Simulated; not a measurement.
# O6NiSr2Mo, r2SCAN +U: a self-consistent calculation at fixed positions

Program: an electronic-structure code (development build), plane waves with its own PAW datasets. The cell is disordered. It was generated, and needn't be a real material.

## Input

Lengths are in Å, energies in eV and positions fractional. Keys for the starting density, mixing and convergence are left out.

```yaml
crystal:
  lattice:
    - [5.63269, 0.160332, -0.013504]
    - [-0.021662, 4.548224, -0.866855]
    - [0.290357, 0.117642, 4.775998]
  atoms:
    - { symbol: O, position: [0.139215, 0.212479, 0.236479] }
    - { symbol: O, position: [0.006633, 0.208818, 0.86309] }
    - { symbol: O, position: [0.367182, 0.114308, 0.004646] }
    - { symbol: O, position: [0.605171, 0.918734, 0.843976] }
    - { symbol: O, position: [0.381671, 0.31468, 0.41234] }
    - { symbol: O, position: [0.482482, 0.535304, 0.16004] }
    - { symbol: Ni, position: [0.660698, 0.915308, 0.247935] }
    - { symbol: Sr, position: [0.784837, 0.451298, 0.524365] }
    - { symbol: Sr, position: [0.256602, 0.854888, 0.552437] }
    - { symbol: Mo, position: [0.031242, 0.660031, 0.03673] }
kpoints:
  mp_grid: { grid: [3, 4, 4], shift: [0.5, 0.5, 0.5] }
magnetization:
  spin_polarized: false
scf:
  occupations: { method: fermi_dirac, width: 0.0461 }
  lower_state_search: "off"
hamiltonian:
  pseudopotentials: { kind: paw }
  xc: r2scan
  hubbard:
    projectors: all-electron-ortho-atomic
    sites:
      - { species: Mo, l: d, u_eff: 3.26 }
      - { species: Ni, l: d, u_eff: 1.39 }
basis:
  ecutwfc: 500
```

## Result

- Free energy: -21313.9551 eV per cell, -2131.3955 eV per atom (its zero depends on the PAW datasets)
- Energy extrapolated to zero smearing: -21313.9486 eV per cell
- Valence electrons: 88
- k-points at the start of the run: 24
- Spin: not polarised

Electrons near each atom are the smooth valence density's integral over a sphere (radii in Å: O 0.95, Ni 1.38, Sr 1.40, Mo 1.40). The spheres may overlap, only waves up to 11 Å⁻¹ are summed, and the values aren't ionic charges.

| Atom | Electrons |
|---|---|
| O 1 | 5.55 |
| O 2 | 5.60 |
| O 3 | 5.55 |
| O 4 | 5.56 |
| O 5 | 5.55 |
| O 6 | 5.49 |
| Ni 7 | 17.78 |
| Sr 8 | 8.26 |
| Sr 9 | 8.39 |
| Mo 10 | 12.50 |

Eigenvalues of the Hubbard occupation matrices (for one spin):

- Ni 7 3d: 0.73 0.81 0.94 0.97 0.98
- Mo 10 4d: 0.14 0.23 0.36 0.88 0.96

Long-wave Fourier components of the smooth valence density, as its integral over the cell times exp(-iG·r), in electrons:

| h k l | d, Å | Re | Im |
|---|---|---|---|
| 1 0 0 | 5.622 | -4.62 | 2.11 |
| 0 0 1 | 4.713 | 7.66 | -19.0 |
| 0 1 0 | 4.566 | 9.52 | 5.57 |
| 1 0 1 | 3.731 | 11.1 | 7.99 |
| 1 1 0 | 3.604 | -19.6 | 1.42 |
| 0 1 -1 | 3.588 | -0.24 | 6.78 |
| 1 0 -1 | 3.503 | 0.94 | -10.6 |
| 1 -1 0 | 3.487 | -1.21 | 6.16 |
| 1 -1 1 | 3.055 | 8.99 | -5.50 |
| 0 1 1 | 3.039 | 6.88 | 0.41 |
| 1 1 -1 | 2.995 | -20.0 | -3.35 |
| 2 0 0 | 2.811 | 1.37 | -11.6 |
| 1 1 1 | 2.747 | 1.40 | 16.8 |
| 1 -1 -1 | 2.605 | -9.11 | 12.4 |

This state isn't known to be the ground state.
